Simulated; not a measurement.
# Na2S4Cr2, r2SCAN +U: a self-consistent calculation at fixed positions

Program: an electronic-structure code (development build), plane waves with its own PAW datasets. The cell matches entry 1538537 of the Crystallography Open Database, at 0.964 times its volume per atom.

## Input

Lengths are in Å, energies in eV and positions fractional. Keys for the starting density, mixing and convergence are left out.

```yaml
crystal:
  lattice:
    - [0.0, 2.01546727, 12.83481908]
    - [3.49088461, 0.0, 0.0]
    - [0.0, -2.01546727, 6.41740954]
  atoms:
    - { symbol: Na, position: [0.0, 0.5, 0.5] }
    - { symbol: Na, position: [0.5, 0.0, 0.5] }
    - { symbol: S, position: [0.263, 0.0, 0.263] }
    - { symbol: S, position: [0.763, 0.5, 0.263] }
    - { symbol: S, position: [0.237, 0.5, 0.737] }
    - { symbol: S, position: [0.737, 0.0, 0.737] }
    - { symbol: Cr, position: [0.0, 0.0, 0.0] }
    - { symbol: Cr, position: [0.5, 0.5, 0.0] }
kpoints:
  mp_grid: { grid: [3, 5, 6], shift: [0.5, 0.5, 0.5] }
magnetization:
  spin_polarized: true
scf:
  occupations: { method: fermi_dirac }
hamiltonian:
  pseudopotentials: { kind: paw }
  xc: r2scan
  hubbard:
    projectors: all-electron-ortho-atomic
    sites: [{ species: Cr, l: d, u_eff: 3.97 }]
basis:
  ecutwfc: 500
```

## Result

- Free energy: -13371.5627 eV per cell, -1671.4453 eV per atom (its zero depends on the PAW datasets)
- Energy extrapolated to zero smearing: -13371.5625 eV per cell
- Valence electrons: 70
- k-points at the start of the run: 27
- Spin: collinear
- Total spin moment of the cell: about 6.0 μB

Electrons near each atom are the smooth valence density's integral over a sphere (radii in Å: Na 1.40, S 1.32, Cr 1.40). The spheres may overlap, only waves up to 11 Å⁻¹ are summed, and the values aren't ionic charges. The spin moments are the program's own, from other spheres that don't overlap.

| Atom | Electrons | Spin moment, μB |
|---|---|---|
| Na 1 | 8.40 | -0.01 |
| Na 2 | 8.40 | -0.01 |
| S 3 | 5.51 | -0.16 |
| S 4 | 5.51 | -0.16 |
| S 5 | 5.51 | -0.16 |
| S 6 | 5.51 | -0.16 |
| Cr 7 | 13.29 | 3.04 |
| Cr 8 | 13.29 | 3.04 |

Long-wave Fourier components of the smooth valence density, as its integral over the cell times exp(-iG·r), in electrons:

| h k l | d, Å | Re | Im |
|---|---|---|---|
| 2 0 1 | 6.417 | 13.6 | 0.00 |
| 4 0 2 | 3.209 | 22.5 | 0.00 |
| 0 0 1 | 2.987 | 4.42 | 0.00 |
| 1 1 0 | 2.987 | 4.42 | 0.00 |
| 1 -1 0 | 2.987 | 4.42 | 0.00 |
| 2 0 0 | 2.884 | 21.3 | 0.00 |
| 1 1 1 | 2.884 | 21.3 | 0.00 |
| 1 -1 1 | 2.884 | 21.3 | 0.00 |
| 2 0 2 | 2.560 | 36.3 | 0.00 |
| 3 1 1 | 2.560 | 36.3 | 0.00 |
| 3 -1 1 | 2.560 | 36.3 | 0.00 |
| 4 0 1 | 2.378 | 1.22 | 0.00 |
| 3 1 2 | 2.378 | 1.22 | 0.00 |
| 3 -1 2 | 2.378 | 1.22 | 0.00 |

This state isn't known to be the ground state.
